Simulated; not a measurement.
# Ca2Mo2O8, PBE +U: a self-consistent calculation at fixed positions

Program: an electronic-structure code (development build), plane waves with its own PAW datasets. The cell matches entry 8100225 of the Crystallography Open Database, at 1.000 times its volume per atom.

## Input

Lengths are in Å, energies in eV and positions fractional. Keys for the starting density, mixing and convergence are left out.

```yaml
crystal:
  lattice:
    - [-2.55976, 5.38415, 2.55384]
    - [2.47444, -5.38415, 2.55384]
    - [2.55976, 5.38415, -2.55384]
  atoms:
    - { symbol: Ca, position: [0.6117, 0.25, 0.8617], spin: 0.0 }
    - { symbol: Ca, position: [0.3883, 0.75, 0.1383], spin: 0.0 }
    - { symbol: Mo, position: [0.1216, 0.25, 0.3716], spin: 2.0 }
    - { symbol: Mo, position: [0.8784, 0.75, 0.6284], spin: 2.0 }
    - { symbol: O, position: [0.1755, 0.118, 0.8695], spin: 0.0 }
    - { symbol: O, position: [0.7515, 0.382, 0.5575], spin: 0.0 }
    - { symbol: O, position: [0.8245, 0.882, 0.1305], spin: 0.0 }
    - { symbol: O, position: [0.2485, 0.618, 0.4425], spin: 0.0 }
    - { symbol: O, position: [0.0418, 0.324, 0.7178], spin: 0.0 }
    - { symbol: O, position: [0.3938, 0.176, 0.2178], spin: 0.0 }
    - { symbol: O, position: [0.9582, 0.676, 0.2822], spin: 0.0 }
    - { symbol: O, position: [0.6062, 0.824, 0.7822], spin: 0.0 }
kpoints:
  mp_grid: { grid: [4, 5, 4], shift: [0.0, 0.0, 0.0] }
magnetization:
  spin_polarized: true
scf:
  occupations: { method: methfessel_paxton, width: 0.0554 }
hamiltonian:
  pseudopotentials: { kind: paw }
  xc: pbe
  hubbard:
    projectors: all-electron-ortho-atomic
    sites: [{ species: Mo, l: d, u: 2.31, j: 0.87 }]
basis:
  ecutwfc: 420
```

## Result

- Free energy: -18088.1001 eV per cell, -1507.3417 eV per atom (its zero depends on the PAW datasets)
- Energy extrapolated to zero smearing: -18088.1001 eV per cell
- Valence electrons: 96
- k-points at the start of the run: 42
- Spin: collinear, with every site's spin moment under 0.01 μB

Electrons near each atom are the smooth valence density's integral over a sphere (radii in Å: Ca 1.40, Mo 1.40, O 0.95). The spheres may overlap, only waves up to 11 Å⁻¹ are summed, and the values aren't ionic charges.

| Atom | Electrons |
|---|---|
| Ca 1 | 8.65 |
| Ca 2 | 8.65 |
| Mo 3 | 15.11 |
| Mo 4 | 15.11 |
| O 5 | 6.02 |
| O 6 | 6.02 |
| O 7 | 6.02 |
| O 8 | 6.02 |
| O 9 | 5.71 |
| O 10 | 5.71 |
| O 11 | 5.71 |
| O 12 | 5.71 |

Long-wave Fourier components of the smooth valence density, as the integral over the cell of the density times exp(-iG·r), in electrons:

| h k l | d, Å | Re | Im |
|---|---|---|---|
| 1 -1 1 | 5.384 | 2.74 | 0.00 |
| 1 0 0 | 4.615 | 10.4 | 0.00 |
| 0 1 -1 | 4.615 | 10.4 | 0.00 |
| 0 0 1 | 4.560 | -7.26 | 0.00 |
| 1 -1 0 | 4.560 | 7.26 | 0.00 |
| 0 1 -2 | 3.002 | -27.3 | 0.00 |
| 2 -1 0 | 3.002 | 27.3 | 0.00 |
| 1 0 1 | 2.967 | -26.9 | 0.00 |
| 1 -2 1 | 2.967 | 26.9 | 0.00 |
| 2 -1 1 | 2.937 | -5.38 | 0.00 |
| 1 -2 2 | 2.937 | -5.38 | 0.00 |
| 1 -1 2 | 2.922 | -7.74 | 0.00 |
| 2 -2 1 | 2.922 | 7.74 | 0.00 |
| 2 -2 2 | 2.692 | -1.48 | 0.00 |

This state isn't known to be the ground state.
